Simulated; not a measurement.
# Be8Rh4, PBE: a self-consistent calculation at fixed positions

Program: an electronic-structure code (development build), plane waves with its own PAW datasets. The cell is a known structure type with other elements put in, then strained and with its atoms displaced. It was generated, and needn't be a real material.

## Input

Lengths are in Å, energies in eV and positions fractional. Keys for the starting density, mixing and convergence are left out.

```yaml
crystal:
  lattice:
    - [4.926638, -0.035874, 0.044243]
    - [-1.433648, 4.891032, 0.005695]
    - [-0.90627, -1.593735, 4.946027]
  atoms:
    - { symbol: Be, position: [0.244792, 0.689695, 0.01881] }
    - { symbol: Be, position: [0.732591, 0.290501, 0.972747] }
    - { symbol: Be, position: [0.221688, 0.16571, 0.956463] }
    - { symbol: Be, position: [0.776391, 0.830667, 0.038643] }
    - { symbol: Be, position: [0.276128, 0.060629, 0.490822] }
    - { symbol: Be, position: [0.727514, 0.932904, 0.502013] }
    - { symbol: Be, position: [0.25751, 0.542849, 0.466041] }
    - { symbol: Be, position: [0.74081, 0.452644, 0.542813] }
    - { symbol: Rh, position: [0.453286, 0.916971, 0.779929] }
    - { symbol: Rh, position: [0.538012, 0.087416, 0.208597] }
    - { symbol: Rh, position: [0.456073, 0.477732, 0.785547] }
    - { symbol: Rh, position: [0.544737, 0.538992, 0.22688] }
kpoints:
  mp_grid: { grid: [4, 4, 4], shift: [0.5, 0.0, 0.0] }
magnetization:
  spin_polarized: false
scf:
  occupations: { method: fermi_dirac }
  lower_state_search: "off"
hamiltonian:
  pseudopotentials: { kind: paw }
  xc: pbe
basis:
  ecutwfc: 420
```

## Result

- Free energy: -26341.9818 eV per cell, -2195.1652 eV per atom (its zero depends on the PAW datasets)
- Energy extrapolated to zero smearing: -26341.9288 eV per cell
- Valence electrons: 84
- k-points at the start of the run: 32
- Spin: not polarised

Electrons near each atom are the smooth valence density's integral over a sphere (radii in Å: Be 1.31, Rh 1.40). The spheres may overlap, only waves up to 11 Å⁻¹ are summed, and the values aren't ionic charges.

| Atom | Electrons |
|---|---|
| Be 1 | 3.28 |
| Be 2 | 3.67 |
| Be 3 | 3.08 |
| Be 4 | 3.11 |
| Be 5 | 2.75 |
| Be 6 | 2.78 |
| Be 7 | 3.13 |
| Be 8 | 2.96 |
| Rh 9 | 17.89 |
| Rh 10 | 17.84 |
| Rh 11 | 17.76 |
| Rh 12 | 17.70 |

Long-wave Fourier components of the smooth valence density, as its integral over the cell times exp(-iG·r), in electrons:

| h k l | d, Å | Re | Im |
|---|---|---|---|
| 0 0 1 | 4.960 | 11.5 | 0.14 |
| 0 1 0 | 4.650 | -2.95 | 1.08 |
| 1 0 0 | 4.570 | -53.5 | -0.66 |
| 0 1 -1 | 4.064 | 7.90 | -0.74 |
| 1 -1 0 | 4.016 | 0.86 | 0.22 |
| 1 0 -1 | 3.874 | -22.6 | -0.29 |
| 1 -1 1 | 3.191 | -7.99 | -0.86 |
| 1 -1 -1 | 3.056 | 6.26 | 0.54 |
| 1 0 1 | 3.010 | 3.20 | -0.04 |
| 0 1 1 | 2.972 | -5.60 | -0.24 |
| 1 1 -1 | 2.903 | -5.11 | 0.29 |
| 1 1 0 | 2.814 | 3.90 | -1.06 |
| 0 1 -2 | 2.530 | 5.12 | 1.23 |
| 0 0 2 | 2.480 | -30.3 | 0.20 |

This state isn't known to be the ground state.
